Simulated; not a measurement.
# K2Co2Sn2, PBE with spin-orbit coupling: a self-consistent calculation at fixed positions

Program: an electronic-structure code (development build), plane waves with its own PAW datasets. The cell is a known structure type with other elements put in, at an estimated volume. It was generated, and needn't be a real material.

## Input

Lengths are in Å, energies in eV and positions fractional. Keys for the starting density, mixing and convergence are left out.

```yaml
crystal:
  lattice:
    - [2.0512122, 3.55280315, 0.0]
    - [-2.0512122, 3.55280315, 0.0]
    - [0.0, 0.0, 12.39309429]
  atoms:
    - { symbol: K, position: [0.3333, 0.3334, 0.7018] }
    - { symbol: K, position: [0.6666, 0.6667, 0.2018] }
    - { symbol: Co, position: [0.0, 0.0, 0.0], spin: 3, spin_axis: [0.42478, -0.25551, -0.86849] }
    - { symbol: Co, position: [0.0, 0.0, 0.5], spin: 3, spin_axis: [0.42478, -0.25551, -0.86849] }
    - { symbol: Sn, position: [0.3333, 0.3334, 0.3923] }
    - { symbol: Sn, position: [0.6666, 0.6667, 0.8923] }
kpoints:
  mp_grid: { grid: [5, 5, 2], shift: [0.0, 0.0, 0.5] }
magnetization:
  noncollinear: true
  spin_orbit: true
scf:
  occupations: { method: fermi_dirac }
hamiltonian:
  pseudopotentials: { kind: paw_fr }
  xc: pbe
basis:
  ecutwfc: 420
```

## Result

- Free energy: -25377.5056 eV per cell, -4229.5843 eV per atom (its zero depends on the PAW datasets)
- Energy extrapolated to zero smearing: -25377.3546 eV per cell
- Valence electrons: 80
- k-points at the start of the run: 50
- Spin: spinor wavefunctions
- Total spin moment of the cell: about (0.0, 0.0, 0.0) μB

Electrons near each atom are the smooth valence density's integral over a sphere (radii in Å: K 1.40, Co 1.39, Sn 1.40). The spheres may overlap, only waves up to 11 Å⁻¹ are summed, and the values aren't ionic charges. The spin moments are the program's own, under a smooth weight round each atom that overlaps its neighbours', so an atom can show some of a neighbour's spin and they needn't add up to the total.

| Atom | Electrons | Spin moment (x, y, z), μB |
|---|---|---|
| K 1 | 7.87 | 0.00, 0.00, 0.00 |
| K 2 | 7.87 | 0.00, 0.00, 0.00 |
| Co 3 | 16.13 | -1.15, 0.74, 0.04 |
| Co 4 | 16.13 | 1.15, -0.74, -0.07 |
| Sn 5 | 12.23 | -0.04, 0.03, 0.00 |
| Sn 6 | 12.23 | 0.04, -0.03, 0.00 |

Long-wave Fourier components of the smooth valence density, as its integral over the cell times exp(-iG·r), in electrons:

| h k l | d, Å | Re | Im |
|---|---|---|---|
| 0 0 2 | 6.197 | 24.3 | 15.1 |
| 0 1 0 | 3.553 | 12.0 | 0.00 |
| 1 0 0 | 3.553 | 12.0 | 0.00 |
| 1 1 0 | 3.553 | 12.0 | 0.00 |
| 0 1 1 | 3.415 | -0.57 | 15.1 |
| 0 1 -1 | 3.415 | 0.57 | 15.1 |
| 1 0 1 | 3.415 | -0.57 | 15.1 |
| 1 0 -1 | 3.415 | 0.56 | 15.1 |
| 1 1 1 | 3.415 | 0.57 | -15.1 |
| 1 1 -1 | 3.415 | -0.57 | -15.1 |
| 0 0 4 | 3.098 | 14.2 | 16.6 |
| 0 1 2 | 3.082 | 27.9 | -5.04 |
| 0 1 -2 | 3.082 | 27.9 | 5.04 |
| 1 0 2 | 3.082 | 27.9 | -5.04 |

This state isn't known to be the ground state.
